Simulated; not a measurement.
# CmO, a composed functional: a self-consistent calculation at fixed positions

Program: an electronic-structure code (development build), plane waves with its own PAW datasets. The cell matches entry 1528054 of the Crystallography Open Database, at 1.007 times its volume per atom.

## Input

Lengths are in Å, energies in eV and positions fractional. Keys for the starting density, mixing and convergence are left out.

```yaml
crystal:
  lattice:
    - [0.0, 2.551481, 2.551481]
    - [2.551481, 0.0, 2.551481]
    - [2.551481, 2.551481, 0.0]
  atoms:
    - { symbol: Cm, position: [0.0, 0.0, 0.0], spin: 7.0 }
    - { symbol: O, position: [0.5, 0.5, 0.5] }
kpoints:
  mp_grid: { grid: [4, 4, 4], shift: [0, 0, 0] }
magnetization:
  spin_polarized: true
scf:
  occupations: { method: fermi_dirac }
hamiltonian:
  pseudopotentials: { kind: paw }
  xc:
    exchange: pbe
    correlation: pbe
    exx: { coeff: 0.484, omega: 0.308 }
basis:
  ecutwfc: 420
```

## Result

The hybrid ran on the mesh above. Its free energy and density were then corrected to a 6×6×6 mesh, by adding the change that a PBE run showed between the two meshes.

- Free energy: -16759.5158 eV per cell, -8379.7579 eV per atom (its zero depends on the PAW datasets)
- Valence electrons: 24
- k-points at the start of the run: 8
- Spin: collinear
- Total spin moment of the cell: about 7.3 μB

Electrons near each atom are the smooth valence density's integral over a sphere (radii in Å: Cm 1.40, O 0.95). The spheres may overlap, only waves up to 11 Å⁻¹ are summed, and the values aren't ionic charges. The spin moments are the program's own, from other spheres that don't overlap.

| Atom | Electrons | Spin moment, μB |
|---|---|---|
| Cm 1 | 15.34 | 6.67 |
| O 2 | 5.68 | -0.03 |

Long-wave Fourier components of the smooth valence density, as its integral over the cell times exp(-iG·r), in electrons:

| h k l | d, Å | Re | Im |
|---|---|---|---|
| 0 0 1 | 2.946 | 4.92 | 0.00 |
| 0 1 0 | 2.946 | 4.92 | 0.00 |
| 1 0 0 | 2.946 | 4.92 | 0.00 |
| 1 1 1 | 2.946 | 4.92 | 0.00 |
| 0 1 1 | 2.551 | 12.0 | 0.00 |
| 1 0 1 | 2.551 | 12.0 | 0.00 |
| 1 1 0 | 2.551 | 12.0 | 0.00 |
| 0 1 -1 | 1.804 | 7.01 | 0.00 |
| 1 0 -1 | 1.804 | 7.01 | 0.00 |
| 1 1 2 | 1.804 | 7.01 | 0.00 |
| 1 2 1 | 1.804 | 7.01 | 0.00 |
| 1 -1 0 | 1.804 | 7.01 | 0.00 |
| 2 1 1 | 1.804 | 7.01 | 0.00 |
| 0 1 2 | 1.539 | 1.15 | 0.00 |

This state isn't known to be the ground state. An open f shell has many self-consistent states, and a run often ends in a higher one.
